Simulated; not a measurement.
# Y2Si2Li2, PBE: a self-consistent calculation at fixed positions

Program: an electronic-structure code (development build), plane waves with its own PAW datasets. The cell is a known structure type with other elements put in, at an estimated volume. It was generated, and needn't be a real material.

## Input

Lengths are in Å, energies in eV and positions fractional. Keys for the starting density, mixing and convergence are left out.

```yaml
crystal:
  lattice:
    - [3.961327, 0.0, 0.0]
    - [1.980663, -5.106055, 0.0]
    - [0.0, 0.0, -5.660724]
  atoms:
    - { symbol: "Y", position: [0.3058, 0.3884, 0.75] }
    - { symbol: "Y", position: [0.6942, 0.6116, 0.25] }
    - { symbol: Si, position: [0.5992, 0.8016, 0.75] }
    - { symbol: Si, position: [0.4008, 0.1984, 0.25] }
    - { symbol: Li, position: [0.0, 0.0, 0.0] }
    - { symbol: Li, position: [0.0, 0.0, 0.5] }
kpoints:
  mp_grid: { grid: [5, 4, 3], shift: [0.5, 0.5, 0.0] }
magnetization:
  spin_polarized: false
scf:
  occupations: { method: fermi_dirac }
  lower_state_search: "off"
hamiltonian:
  pseudopotentials: { kind: paw }
  xc: pbe
basis:
  ecutwfc: 420
```

## Result

- Free energy: -9380.7621 eV per cell, -1563.4604 eV per atom (its zero depends on the PAW datasets)
- Energy extrapolated to zero smearing: -9380.6919 eV per cell
- Valence electrons: 36
- k-points at the start of the run: 20
- Spin: not polarised

Electrons near each atom are the smooth valence density's integral over a sphere (radii in Å: Y 1.40, Si 1.40, Li 1.40). The spheres may overlap, only waves up to 11 Å⁻¹ are summed, and the values aren't ionic charges.

| Atom | Electrons |
|---|---|
| Y 1 | 8.92 |
| Y 2 | 8.92 |
| Si 3 | 3.31 |
| Si 4 | 3.31 |
| Li 5 | 2.97 |
| Li 6 | 2.97 |

Long-wave Fourier components of the smooth valence density, as the integral over the cell of the density times exp(-iG·r), in electrons:

| h k l | d, Å | Re | Im |
|---|---|---|---|
| 0 1 0 | 5.106 | -5.92 | 0.00 |
| 0 1 1 | 3.792 | 4.85 | 0.00 |
| 0 1 -1 | 3.792 | -4.85 | 0.00 |
| 1 1 0 | 3.693 | -3.16 | 0.00 |
| 1 0 0 | 3.693 | -3.16 | 0.00 |
| 1 0 1 | 3.093 | 8.80 | 0.00 |
| 1 0 -1 | 3.093 | -8.80 | 0.00 |
| 1 1 1 | 3.093 | -8.79 | 0.00 |
| 1 1 -1 | 3.093 | 8.79 | 0.00 |
| 0 0 2 | 2.830 | -7.84 | 0.00 |
| 1 2 0 | 2.582 | 11.5 | 0.00 |
| 1 -1 0 | 2.582 | 11.5 | 0.00 |
| 0 2 0 | 2.553 | 4.11 | 0.00 |
| 0 1 2 | 2.475 | 9.29 | 0.00 |

This state isn't known to be the ground state.
